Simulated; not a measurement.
# Cs2Gd2S3, r2SCAN: a self-consistent calculation at fixed positions

Program: an electronic-structure code (development build), plane waves with its own PAW datasets. The cell is a crystal's, with a point defect. It was generated, and needn't be a real material.

## Input

Lengths are in Å, energies in eV and positions fractional. Keys for the starting density, mixing and convergence are left out.

```yaml
crystal:
  lattice:
    - [2.03712, 3.734791, 0.057801]
    - [-1.893871, 3.652086, 0.037584]
    - [0.078681, 0.214323, 16.429503]
  atoms:
    - { symbol: Cs, position: [0.334684, 0.365737, 0.239804] }
    - { symbol: Cs, position: [0.686999, 0.656335, 0.770037] }
    - { symbol: Gd, position: [0.99677, 0.996035, 0.994546] }
    - { symbol: Gd, position: [0.034605, 0.929436, 0.494453] }
    - { symbol: S, position: [0.337679, 0.366996, 0.606126] }
    - { symbol: S, position: [0.702464, 0.616897, 0.094468] }
    - { symbol: S, position: [0.314986, 0.38197, 0.903315] }
kpoints:
  mp_grid: { grid: [5, 5, 2], shift: [0.0, 0.5, 0.5] }
magnetization:
  spin_polarized: false
scf:
  occupations: { method: gaussian, width: 0.0513 }
hamiltonian:
  pseudopotentials: { kind: paw }
  xc: r2scan
basis:
  ecutwfc: 500
```

## Result

- Free energy: -32776.5856 eV per cell, -4682.3694 eV per atom (its zero depends on the PAW datasets)
- Energy extrapolated to zero smearing: -32776.5773 eV per cell
- Valence electrons: 72
- k-points at the start of the run: 25
- Spin: not polarised

Electrons near each atom are the smooth valence density's integral over a sphere (radii in Å: Cs 1.40, Gd 1.40, S 1.32). The spheres may overlap, only waves up to 11 Å⁻¹ are summed, and the values aren't ionic charges.

| Atom | Electrons |
|---|---|
| Cs 1 | 6.70 |
| Cs 2 | 6.72 |
| Gd 3 | 15.78 |
| Gd 4 | 15.77 |
| S 5 | 5.28 |
| S 6 | 5.37 |
| S 7 | 5.46 |

Long-wave Fourier components of the smooth valence density, as its integral over the cell times exp(-iG·r), in electrons:

| h k l | d, Å | Re | Im |
|---|---|---|---|
| 0 0 1 | 16.425 | 6.75 | 3.70 |
| 0 0 2 | 8.212 | 23.2 | -2.24 |
| 0 0 3 | 5.475 | -3.66 | 4.64 |
| 0 0 4 | 4.106 | 24.7 | 0.44 |
| 1 1 0 | 3.690 | 16.7 | 7.42 |
| 1 1 1 | 3.620 | 0.00 | -6.36 |
| 1 1 -1 | 3.581 | -3.00 | -3.49 |
| 1 0 0 | 3.527 | 15.7 | -4.86 |
| 1 0 1 | 3.463 | -2.21 | 4.57 |
| 1 0 -1 | 3.434 | 0.98 | 6.14 |
| 0 1 0 | 3.411 | 10.3 | 3.15 |
| 1 1 2 | 3.399 | 23.2 | 5.74 |
| 0 1 1 | 3.343 | -3.33 | -3.46 |
| 0 1 -1 | 3.337 | 0.14 | -1.66 |

This state isn't known to be the ground state.
